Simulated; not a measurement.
# Pb5F2Cl2Pd3N3, a composed functional: a self-consistent calculation at fixed positions

Program: an electronic-structure code (development build), plane waves with its own PAW datasets. The cell is a stack of two films. It was generated, and needn't be a real material.

## Input

Lengths are in Å, energies in eV and positions fractional. Keys for the starting density, mixing and convergence are left out.

```yaml
crystal:
  lattice:
    - [7.224315, -0.071156, 0.018654]
    - [0.037804, -3.834619, -0.019672]
    - [0.027154, 0.053898, 10.313697]
  atoms:
    - { symbol: Pb, position: [0.612282, 0.562004, 0.102122] }
    - { symbol: Pb, position: [0.214249, 0.101729, 0.32114] }
    - { symbol: F, position: [0.040629, 0.599453, 0.087711] }
    - { symbol: F, position: [0.759825, 0.119922, 0.317885] }
    - { symbol: Cl, position: [0.403387, 0.163897, 0.114081] }
    - { symbol: Cl, position: [0.401017, 0.615683, 0.310476] }
    - { symbol: Pd, position: [0.098078, 0.444945, 0.736823] }
    - { symbol: Pd, position: [0.578037, 0.434568, 0.554904] }
    - { symbol: "N", position: [0.177221, 0.952943, 0.904504] }
    - { symbol: "N", position: [0.285574, 0.962873, 0.592383] }
    - { symbol: "N", position: [0.747284, 0.912526, 0.699626] }
    - { symbol: Pb, position: [0.876998, 0.433795, 0.909925] }
    - { symbol: Pb, position: [0.493157, 0.427695, 0.764533] }
    - { symbol: Pb, position: [0.980801, 0.444283, 0.523388] }
    - { symbol: Pd, position: [0.590423, 0.879493, 0.898273] }
kpoints:
  mp_grid: { grid: [3, 5, 2], shift: [0.0, 0.5, 0.0] }
magnetization:
  spin_polarized: false
scf:
  occupations: { method: fermi_dirac, width: 0.0145 }
  lower_state_search: "off"
hamiltonian:
  pseudopotentials: { kind: paw }
  xc: { exchange: r2scan, correlation: pbe }
basis:
  ecutwfc: 500
```

## Result

- Free energy: -85473.2298 eV per cell, -5698.2153 eV per atom (its zero depends on the PAW datasets)
- Energy extrapolated to zero smearing: -85473.2282 eV per cell
- Valence electrons: 167
- k-points at the start of the run: 16
- Spin: not polarised

Electrons near each atom are the smooth valence density's integral over a sphere (radii in Å: Pb 1.40, F 0.96, Cl 1.28, Pd 1.40, N 1.02). The spheres may overlap, only waves up to 11 Å⁻¹ are summed, and the values aren't ionic charges.

| Atom | Electrons |
|---|---|
| Pb 1 | 12.36 |
| Pb 2 | 12.17 |
| F 3 | 6.68 |
| F 4 | 6.64 |
| Cl 5 | 6.60 |
| Cl 6 | 6.57 |
| Pd 7 | 17.40 |
| Pd 8 | 17.28 |
| N 9 | 4.25 |
| N 10 | 4.33 |
| N 11 | 4.40 |
| Pb 12 | 12.16 |
| Pb 13 | 12.45 |
| Pb 14 | 12.02 |
| Pd 15 | 17.80 |

Long-wave Fourier components of the smooth valence density, as its integral over the cell times exp(-iG·r), in electrons:

| h k l | d, Å | Re | Im |
|---|---|---|---|
| 0 0 1 | 10.313 | 4.27 | 25.5 |
| 1 0 0 | 7.223 | -15.0 | 6.56 |
| 1 0 1 | 5.931 | -13.8 | 12.1 |
| 1 0 -1 | 5.902 | 1.70 | 8.29 |
| 0 0 2 | 5.157 | -3.16 | 3.96 |
| 1 0 2 | 4.208 | -2.76 | 21.8 |
| 1 0 -2 | 4.186 | 0.41 | 14.2 |
| 0 1 0 | 3.834 | -32.4 | -10.9 |
| 2 0 0 | 3.612 | 20.8 | -31.8 |
| 0 1 -1 | 3.606 | 7.35 | 36.0 |
| 0 1 1 | 3.581 | 6.46 | -0.73 |
| 0 0 3 | 3.438 | -3.88 | 7.93 |
| 1 1 0 | 3.414 | -13.5 | -16.3 |
| 2 0 1 | 3.414 | 18.9 | 16.3 |

This state isn't known to be the ground state.
